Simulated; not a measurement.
# Ir2Ce2Sn8, a composed functional: a self-consistent calculation at fixed positions

Program: an electronic-structure code (development build), plane waves with its own PAW datasets. The cell is a known structure type with other elements put in, then strained and with its atoms displaced. It was generated, and needn't be a real material.

## Input

Lengths are in Å, energies in eV and positions fractional. Keys for the starting density, mixing and convergence are left out.

```yaml
crystal:
  lattice:
    - [-0.086996, 6.76769, -0.172008]
    - [7.18383, -0.086996, -0.114774]
    - [3.647204, 3.488397, -6.242928]
  atoms:
    - { symbol: Ir, position: [0.249908, 0.280422, 0.485932] }
    - { symbol: Ir, position: [0.704156, 0.730529, 0.507622] }
    - { symbol: Ce, position: [0.990717, 0.940975, 0.043559] }
    - { symbol: Ce, position: [0.554699, 0.540117, 0.955782] }
    - { symbol: Sn, position: [0.731822, 0.542942, 0.248996] }
    - { symbol: Sn, position: [0.551071, 0.054829, 0.244488] }
    - { symbol: Sn, position: [0.050377, 0.223666, 0.277519] }
    - { symbol: Sn, position: [0.239439, 0.69741, 0.222389] }
    - { symbol: Sn, position: [0.811453, 0.27979, 0.680261] }
    - { symbol: Sn, position: [0.963869, 0.787939, 0.784685] }
    - { symbol: Sn, position: [0.496109, 0.020578, 0.73559] }
    - { symbol: Sn, position: [0.351737, 0.484503, 0.707605] }
kpoints:
  mp_grid: { grid: [3, 3, 3], shift: [0.0, 0.0, 0.5] }
magnetization:
  spin_polarized: false
scf:
  occupations: { method: fermi_dirac }
  lower_state_search: "off"
hamiltonian:
  pseudopotentials: { kind: paw }
  xc: { exchange: r2scan, correlation: pbe }
basis:
  ecutwfc: 500
```

## Result

- Free energy: -85373.3461 eV per cell, -7114.4455 eV per atom (its zero depends on the PAW datasets)
- Energy extrapolated to zero smearing: -85373.1571 eV per cell
- Valence electrons: 170
- k-points at the start of the run: 14
- Spin: not polarised

Electrons near each atom are the smooth valence density's integral over a sphere (radii in Å: Ir 1.40, Ce 1.40, Sn 1.40). The spheres may overlap, only waves up to 11 Å⁻¹ are summed, and the values aren't ionic charges.

| Atom | Electrons |
|---|---|
| Ir 1 | 15.89 |
| Ir 2 | 16.17 |
| Ce 3 | 9.68 |
| Ce 4 | 9.63 |
| Sn 5 | 12.44 |
| Sn 6 | 12.16 |
| Sn 7 | 12.18 |
| Sn 8 | 12.33 |
| Sn 9 | 12.35 |
| Sn 10 | 12.43 |
| Sn 11 | 12.35 |
| Sn 12 | 12.50 |

Long-wave Fourier components of the smooth valence density, as its integral over the cell times exp(-iG·r), in electrons:

| h k l | d, Å | Re | Im |
|---|---|---|---|
| 0 1 1 | 6.277 | 6.19 | 15.9 |
| 0 1 0 | 6.097 | -6.61 | 1.81 |
| 0 0 1 | 6.091 | -18.0 | -2.05 |
| 1 0 1 | 6.041 | 0.48 | -6.32 |
| 1 0 0 | 5.789 | -7.02 | 6.79 |
| 1 -1 0 | 4.987 | 21.3 | 2.58 |
| 1 1 1 | 4.859 | 13.2 | 12.4 |
| 1 1 2 | 3.912 | -7.91 | -19.5 |
| 1 -1 1 | 3.886 | -7.75 | -9.69 |
| 1 -1 -1 | 3.832 | -13.2 | -15.3 |
| 1 1 0 | 3.694 | -10.1 | 0.89 |
| 0 2 1 | 3.590 | 6.80 | 1.48 |
| 0 1 2 | 3.586 | -6.28 | 4.24 |
| 1 0 2 | 3.561 | 3.77 | 3.50 |

This state isn't known to be the ground state.
